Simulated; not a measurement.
# Gd3Rh3Cd3, r2SCAN: a self-consistent calculation at fixed positions

Program: an electronic-structure code (development build), plane waves with its own PAW datasets. The cell is a known structure type with other elements put in, at an estimated volume. It was generated, and needn't be a real material.

## Input

Lengths are in Å, energies in eV and positions fractional. Keys for the starting density, mixing and convergence are left out.

```yaml
crystal:
  lattice:
    - [3.753036, 6.500445, 0.0]
    - [-3.753036, 6.500445, 0.0]
    - [0.0, 0.0, 3.878567]
  atoms:
    - { symbol: Gd, position: [0.59347, 0.40653, 0.0] }
    - { symbol: Gd, position: [0.40653, 0.0, 0.0] }
    - { symbol: Gd, position: [0.0, 0.59347, 0.0] }
    - { symbol: Rh, position: [0.0, 0.0, 0.0] }
    - { symbol: Rh, position: [0.6667, 0.6666, 0.5] }
    - { symbol: Rh, position: [0.3333, 0.3334, 0.5] }
    - { symbol: Cd, position: [0.25365, 0.74635, 0.5] }
    - { symbol: Cd, position: [0.74635, 0.0, 0.5] }
    - { symbol: Cd, position: [0.0, 0.25365, 0.5] }
kpoints:
  mp_grid: { grid: [3, 3, 5], shift: [0.0, 0.0, 0.0] }
magnetization:
  spin_polarized: false
scf:
  occupations: { method: fermi_dirac, width: 0.0378 }
  lower_state_search: standard
hamiltonian:
  pseudopotentials: { kind: paw }
  xc: r2scan
basis:
  ecutwfc: 500
```

## Result

- Free energy: -72069.9234 eV per cell, -8007.7693 eV per atom (its zero depends on the PAW datasets)
- Energy extrapolated to zero smearing: -72069.8859 eV per cell
- Valence electrons: 165
- k-points at the start of the run: 23 (the crystal's symmetry wasn't imposed)
- Spin: not polarised

Electrons near each atom are the smooth valence density's integral over a sphere (radii in Å: Gd 1.40, Rh 1.40, Cd 1.40). The spheres may overlap, only waves up to 11 Å⁻¹ are summed, and the values aren't ionic charges.

| Atom | Electrons |
|---|---|
| Gd 1 | 15.87 |
| Gd 2 | 15.87 |
| Gd 3 | 15.87 |
| Rh 4 | 16.38 |
| Rh 5 | 16.31 |
| Rh 6 | 16.31 |
| Cd 7 | 18.93 |
| Cd 8 | 18.93 |
| Cd 9 | 18.93 |

Long-wave Fourier components of the smooth valence density, as its integral over the cell times exp(-iG·r), in electrons:

| h k l | d, Å | Re | Im |
|---|---|---|---|
| 1 0 0 | 6.500 | 6.92 | 0.00 |
| 0 1 0 | 6.500 | 6.91 | 0.00 |
| 1 1 0 | 6.500 | 6.92 | 0.00 |
| 0 0 1 | 3.879 | -21.6 | 0.00 |
| 1 -1 0 | 3.753 | 6.05 | 6.17 |
| 2 1 0 | 3.753 | 6.05 | -6.17 |
| 1 2 0 | 3.753 | 6.05 | 6.17 |
| 0 1 1 | 3.331 | 2.13 | 0.00 |
| 0 1 -1 | 3.331 | 2.13 | 0.00 |
| 1 0 1 | 3.331 | 2.11 | 0.00 |
| 1 0 -1 | 3.331 | 2.11 | 0.00 |
| 1 1 1 | 3.331 | 2.11 | 0.00 |
| 1 1 -1 | 3.331 | 2.11 | 0.00 |
| 2 0 0 | 3.250 | 5.75 | 0.00 |

This state isn't known to be the ground state.
